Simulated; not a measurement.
# Cu5Nd, a composed functional: a self-consistent calculation at fixed positions

Program: an electronic-structure code (development build), plane waves with its own PAW datasets. The cell is a known structure type with other elements put in, at an estimated volume. It was generated, and needn't be a real material.

## Input

Lengths are in Å, energies in eV and positions fractional. Keys for the starting density, mixing and convergence are left out.

```yaml
crystal:
  lattice:
    - [5.16626231, 0.0, 0.0]
    - [-2.58313066, 4.47411717, 0.0]
    - [0.0, 0.0, 4.08351263]
  atoms:
    - { symbol: Cu, position: [0.3333, 0.6667, 0.0] }
    - { symbol: Cu, position: [0.6666, 0.3333, 0.0] }
    - { symbol: Cu, position: [0.5, 0.0, 0.5] }
    - { symbol: Cu, position: [0.5, 0.5, 0.5] }
    - { symbol: Cu, position: [0.0, 0.5, 0.5] }
    - { symbol: Nd, position: [0.0, 0.0, 0.0] }
kpoints:
  mp_grid: { grid: [4, 4, 5], shift: [0.0, 0.0, 0.0] }
magnetization:
  spin_polarized: false
scf:
  occupations: { method: gaussian, width: 0.0135 }
  lower_state_search: "off"
hamiltonian:
  pseudopotentials: { kind: paw }
  xc: { exchange: pbe, correlation: none }
basis:
  ecutwfc: 420
```

## Result

- Free energy: -40174.4530 eV per cell, -6695.7422 eV per atom (its zero depends on the PAW datasets)
- Energy extrapolated to zero smearing: -40174.4521 eV per cell
- Valence electrons: 109
- k-points at the start of the run: 21
- Spin: not polarised

Electrons near each atom are the smooth valence density's integral over a sphere (radii in Å: Cu 1.40, Nd 1.40). The spheres may overlap, only waves up to 11 Å⁻¹ are summed, and the values aren't ionic charges.

| Atom | Electrons |
|---|---|
| Cu 1 | 18.65 |
| Cu 2 | 18.65 |
| Cu 3 | 18.67 |
| Cu 4 | 18.67 |
| Cu 5 | 18.67 |
| Nd 6 | 11.56 |

Long-wave Fourier components of the smooth valence density, as its integral over the cell times exp(-iG·r), in electrons:

| h k l | d, Å | Re | Im |
|---|---|---|---|
| 0 1 0 | 4.474 | -23.9 | 0.00 |
| 1 0 0 | 4.474 | -23.9 | -0.01 |
| 1 -1 0 | 4.474 | -23.9 | -0.01 |
| 0 0 1 | 4.083 | -7.33 | 0.00 |
| 0 1 1 | 3.016 | 6.59 | 0.00 |
| 0 1 -1 | 3.016 | 6.59 | 0.00 |
| 1 0 1 | 3.016 | 6.58 | 0.00 |
| 1 0 -1 | 3.016 | 6.58 | 0.00 |
| 1 -1 1 | 3.016 | 6.58 | 0.00 |
| 1 -1 -1 | 3.016 | 6.58 | 0.00 |
| 1 -2 0 | 2.583 | 18.7 | 0.01 |
| 1 1 0 | 2.583 | 18.7 | 0.01 |
| 2 -1 0 | 2.583 | 18.7 | 0.02 |
| 0 2 0 | 2.237 | 28.7 | 0.00 |

A later search on this cell and these settings reached a state 1.1 meV per atom lower, so the state above isn't the ground state.
